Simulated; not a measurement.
# In3Er, PBE +U with spin-orbit coupling: a self-consistent calculation at fixed positions

Program: an electronic-structure code (development build), plane waves with its own PAW datasets. The cell is a known structure type with other elements put in, at an estimated volume. It was generated, and needn't be a real material.

## Input

Lengths are in Å, energies in eV and positions fractional. Keys for the starting density, mixing and convergence are left out.

```yaml
crystal:
  lattice:
    - [4.662055, 0.0, 0.0]
    - [0.0, 4.662055, 0.0]
    - [0.0, 0.0, 4.662055]
  atoms:
    - { symbol: In, position: [0.0, 0.5, 0.5] }
    - { symbol: In, position: [0.5, 0.0, 0.5] }
    - { symbol: In, position: [0.5, 0.5, 0.0] }
    - { symbol: Er, position: [0.0, 0.0, 0.0], spin: 3, spin_axis: [0.92175, -0.15005, -0.35758] }
kpoints:
  mp_grid: { grid: [4, 4, 4], shift: [0.0, 0.0, 0.0] }
magnetization:
  noncollinear: true
  spin_orbit: true
scf:
  occupations: { method: fermi_dirac }
hamiltonian:
  pseudopotentials: { kind: paw_fr }
  xc: pbe
  hubbard:
    projectors: all-electron-ortho-atomic
    sites: [{ species: Er, l: f, u_eff: 7.08 }]
basis:
  ecutwfc: 420
```

## Result

- Free energy: -28901.5315 eV per cell, -7225.3829 eV per atom (its zero depends on the PAW datasets)
- Energy extrapolated to zero smearing: -28901.5042 eV per cell
- Valence electrons: 61
- k-points at the start of the run: 36
- Spin: spinor wavefunctions
- Total spin moment of the cell: about (2.1, 1.3, -1.2) μB

Electrons near each atom are the smooth valence density's integral over a sphere (radii in Å: In 1.40, Er 1.40). The spheres may overlap, only waves up to 11 Å⁻¹ are summed, and the values aren't ionic charges. The spin moments are the program's own, under a smooth weight round each atom that overlaps its neighbours', so an atom can show some of a neighbour's spin and they needn't add up to the total.

| Atom | Electrons | Spin moment (x, y, z), μB |
|---|---|---|
| In 1 | 11.46 | 0.00, 0.00, 0.00 |
| In 2 | 11.45 | 0.00, 0.00, 0.00 |
| In 3 | 11.45 | 0.00, 0.00, 0.00 |
| Er 4 | 19.77 | 2.00, 1.26, -1.12 |

Eigenvalues of the Hubbard occupation matrices (spin and orbital together):

- Er 4 4f: 0.01 0.01 0.01 1.00 1.00 1.00 1.00 1.00 1.00 1.00 1.00 1.00 1.00 1.00

Long-wave Fourier components of the smooth valence density, as its integral over the cell times exp(-iG·r), in electrons:

| h k l | d, Å | Re | Im |
|---|---|---|---|
| 0 0 1 | 4.662 | 7.79 | 0.00 |
| 0 1 0 | 4.662 | 7.79 | 0.00 |
| 1 0 0 | 4.662 | 7.79 | 0.00 |
| 0 1 1 | 3.297 | 6.93 | 0.00 |
| 0 1 -1 | 3.297 | 6.93 | 0.00 |
| 1 0 1 | 3.297 | 6.93 | 0.00 |
| 1 0 -1 | 3.297 | 6.93 | 0.00 |
| 1 1 0 | 3.297 | 6.93 | 0.00 |
| 1 -1 0 | 3.297 | 6.93 | 0.00 |
| 1 1 1 | 2.692 | 33.6 | 0.00 |
| 1 1 -1 | 2.692 | 33.6 | 0.00 |
| 1 -1 1 | 2.692 | 33.6 | 0.00 |
| 1 -1 -1 | 2.692 | 33.6 | 0.00 |
| 0 0 2 | 2.331 | 29.1 | 0.00 |

This state isn't known to be the ground state. An open f shell has many self-consistent states, and a run often ends in a higher one.
